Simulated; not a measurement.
# SbCl6Rb2, r2SCAN with spin-orbit coupling: a self-consistent calculation at fixed positions

Program: an electronic-structure code (development build), plane waves with its own PAW datasets. The cell is strained, with displaced atoms. It was generated, and needn't be a real material.

## Input

Lengths are in Å, energies in eV and positions fractional. Keys for the starting density, mixing and convergence are left out.

```yaml
crystal:
  lattice:
    - [0.041764, 5.058098, 5.115868]
    - [5.286371, -0.01013, 5.167761]
    - [5.221671, 5.045292, 0.05457]
  atoms:
    - { symbol: Sb, position: [0.998489, 0.000583, 0.992684] }
    - { symbol: Cl, position: [0.763973, 0.247426, 0.230999] }
    - { symbol: Cl, position: [0.241608, 0.757953, 0.22049] }
    - { symbol: Cl, position: [0.245358, 0.76751, 0.763411] }
    - { symbol: Cl, position: [0.775957, 0.215446, 0.76609] }
    - { symbol: Cl, position: [0.248985, 0.255413, 0.756061] }
    - { symbol: Cl, position: [0.746576, 0.761311, 0.248817] }
    - { symbol: Rb, position: [0.234076, 0.257704, 0.247506] }
    - { symbol: Rb, position: [0.73293, 0.762269, 0.746603] }
kpoints:
  mp_grid: { grid: [3, 3, 3], shift: [0.0, 0.0, 0.0] }
magnetization:
  noncollinear: true
  spin_orbit: true
scf:
  occupations: { method: fermi_dirac, width: 0.0148 }
hamiltonian:
  pseudopotentials: { kind: paw_fr }
  xc: r2scan
basis:
  ecutwfc: 500
```

## Result

- Free energy: -19548.8126 eV per cell, -2172.0903 eV per atom (its zero depends on the PAW datasets)
- Energy extrapolated to zero smearing: -19548.8111 eV per cell
- Valence electrons: 75
- k-points at the start of the run: 14
- Spin: spinor wavefunctions, with every site's spin moment under 0.01 μB

Electrons near each atom are the smooth valence density's integral over a sphere (radii in Å: Sb 1.40, Cl 1.28, Rb 1.40). The spheres may overlap, only waves up to 11 Å⁻¹ are summed, and the values aren't ionic charges.

| Atom | Electrons |
|---|---|
| Sb 1 | 13.16 |
| Cl 2 | 6.22 |
| Cl 3 | 6.26 |
| Cl 4 | 6.26 |
| Cl 5 | 6.31 |
| Cl 6 | 6.20 |
| Cl 7 | 6.22 |
| Rb 8 | 7.43 |
| Rb 9 | 7.43 |

Long-wave Fourier components of the smooth valence density, as the integral over the cell of the density times exp(-iG·r), in electrons:

| h k l | d, Å | Re | Im |
|---|---|---|---|
| 0 1 0 | 5.975 | 15.3 | 0.01 |
| 1 1 1 | 5.959 | 14.9 | 0.56 |
| 1 0 0 | 5.897 | 14.3 | -0.02 |
| 0 0 1 | 5.877 | 15.6 | 0.60 |
| 0 1 1 | 5.232 | 10.1 | 2.06 |
| 1 1 0 | 5.114 | 9.87 | -0.57 |
| 1 0 1 | 5.057 | 10.4 | -0.94 |
| 1 2 1 | 3.695 | 11.5 | 3.71 |
| 1 -1 0 | 3.644 | 11.6 | 3.46 |
| 1 1 2 | 3.628 | 11.8 | 0.56 |
| 1 0 -1 | 3.620 | 11.3 | -0.19 |
| 2 1 1 | 3.597 | 11.3 | 1.72 |
| 0 1 -1 | 3.595 | 11.6 | -1.90 |
| 0 2 1 | 3.160 | 8.15 | 0.70 |

This state isn't known to be the ground state.
